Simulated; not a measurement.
# Al2Ca3Zr, r2SCAN: a self-consistent calculation at fixed positions

Program: an electronic-structure code (development build), plane waves with its own PAW datasets. The cell is a crystal's, with a point defect. It was generated, and needn't be a real material.

## Input

Lengths are in Å, energies in eV and positions fractional. Keys for the starting density, mixing and convergence are left out.

```yaml
crystal:
  lattice:
    - [5.357242, 3.087915, -0.000118]
    - [-1.790712, 3.096515, -0.001558]
    - [-1.787006, 1.031251, 6.081376]
  atoms:
    - { symbol: Al, position: [0.986815, 0.000755, 0.009184] }
    - { symbol: Al, position: [0.509507, 0.53356, 0.961563] }
    - { symbol: Ca, position: [0.137221, 0.633803, 0.811709] }
    - { symbol: Zr, position: [0.620431, 0.121552, 0.772331] }
    - { symbol: Ca, position: [0.340565, 0.926059, 0.187025] }
    - { symbol: Ca, position: [0.892604, 0.409426, 0.219919] }
kpoints:
  mp_grid: { grid: [3, 5, 3], shift: [0.0, 0.0, 0.0] }
magnetization:
  spin_polarized: false
scf:
  occupations: { method: tetrahedron }
  lower_state_search: "off"
hamiltonian:
  pseudopotentials: { kind: paw }
  xc: r2scan
basis:
  ecutwfc: 500
```

## Result

- Free energy: -10728.0028 eV per cell, -1788.0005 eV per atom (its zero depends on the PAW datasets)
- Valence electrons: 48
- k-points at the start of the run: 23
- Spin: not polarised

Electrons near each atom are the smooth valence density's integral over a sphere (radii in Å: Al 1.40, Ca 1.40, Zr 1.40). The spheres may overlap, only waves up to 11 Å⁻¹ are summed, and the values aren't ionic charges.

| Atom | Electrons |
|---|---|
| Al 1 | 3.01 |
| Al 2 | 3.04 |
| Ca 3 | 9.01 |
| Zr 4 | 10.41 |
| Ca 5 | 8.96 |
| Ca 6 | 8.94 |

Long-wave Fourier components of the smooth valence density, as its integral over the cell times exp(-iG·r), in electrons:

| h k l | d, Å | Re | Im |
|---|---|---|---|
| 1 0 0 | 6.096 | 0.27 | -1.13 |
| 0 0 1 | 6.082 | 13.9 | 2.03 |
| 1 0 -1 | 4.718 | 2.46 | 1.69 |
| 1 0 1 | 3.986 | -1.08 | -6.27 |
| 0 1 0 | 3.433 | 1.18 | -0.33 |
| 0 1 1 | 3.431 | 0.00 | 2.40 |
| 1 -1 -1 | 3.054 | -1.40 | -0.09 |
| 1 1 0 | 3.051 | -0.82 | 0.45 |
| 2 0 0 | 3.048 | -0.41 | -0.85 |
| 0 0 2 | 3.041 | -18.1 | -0.24 |
| 1 -1 0 | 2.934 | -20.6 | -3.11 |
| 1 1 1 | 2.930 | -20.3 | 2.52 |
| 2 0 -1 | 2.928 | -20.6 | -0.55 |
| 1 0 -2 | 2.923 | -0.08 | -2.07 |

This state isn't known to be the ground state.
